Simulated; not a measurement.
# H4Hf2, PBE: a self-consistent calculation at fixed positions

Program: an electronic-structure code (development build), plane waves with its own PAW datasets. The cell is a slab in vacuum. It was generated, and needn't be a real material.

## Input

Lengths are in Å, energies in eV and positions fractional. Keys for the starting density, mixing and convergence are left out.

```yaml
crystal:
  lattice:
    - [3.409045, 0.0, 0.0]
    - [1.596135, 2.92965, 0.0]
    - [0.0, 0.0, 15.997675]
  atoms:
    - { symbol: H, position: [0.144834, 0.162799, 0.052804] }
    - { symbol: H, position: [0.880569, 0.736633, 0.211086] }
    - { symbol: H, position: [0.398023, 0.526007, 0.128794] }
    - { symbol: H, position: [0.145111, 0.051961, 0.284389] }
    - { symbol: Hf, position: [0.83757, 0.772718, 0.078719] }
    - { symbol: Hf, position: [0.35393, 0.368542, 0.256727] }
kpoints:
  mp_grid: { grid: [6, 6, 1], shift: [0.5, 0.5, 0.0] }
magnetization:
  spin_polarized: false
scf:
  occupations: { method: fermi_dirac }
  lower_state_search: "off"
hamiltonian:
  pseudopotentials: { kind: paw }
  xc: pbe
basis:
  ecutwfc: 420
```

## Result

- Free energy: -31505.2116 eV per cell, -5250.8686 eV per atom (its zero depends on the PAW datasets)
- Energy extrapolated to zero smearing: -31505.1681 eV per cell
- Valence electrons: 56
- k-points at the start of the run: 18
- Spin: not polarised

Electrons near each atom are the smooth valence density's integral over a sphere (radii in Å: H 0.66, Hf 1.40). The spheres may overlap, only waves up to 11 Å⁻¹ are summed, and the values aren't ionic charges.

| Atom | Electrons |
|---|---|
| H 1 | 0.74 |
| H 2 | 0.79 |
| H 3 | 0.72 |
| H 4 | 0.82 |
| Hf 5 | 24.00 |
| Hf 6 | 24.23 |

Long-wave Fourier components of the smooth valence density, as its integral over the cell times exp(-iG·r), in electrons:

| h k l | d, Å | Re | Im |
|---|---|---|---|
| 0 0 1 | 15.998 | 23.0 | -40.6 |
| 0 0 2 | 7.999 | -11.9 | -19.8 |
| 0 0 3 | 5.333 | 4.46 | -0.04 |
| 0 0 4 | 3.999 | 12.3 | -22.7 |
| 0 0 5 | 3.200 | -18.6 | -29.8 |
| 1 0 0 | 2.994 | -0.58 | -0.14 |
| 1 0 1 | 2.942 | 1.10 | 18.0 |
| 1 0 -1 | 2.942 | 15.5 | 7.29 |
| 0 1 0 | 2.930 | -8.86 | 4.26 |
| 1 1 0 | 2.899 | -15.8 | 26.8 |
| 0 1 1 | 2.882 | -1.86 | 24.8 |
| 0 1 -1 | 2.882 | 6.29 | 4.74 |
| 1 1 1 | 2.852 | 10.2 | 17.6 |
| 1 1 -1 | 2.852 | -32.4 | -0.36 |

This state isn't known to be the ground state.
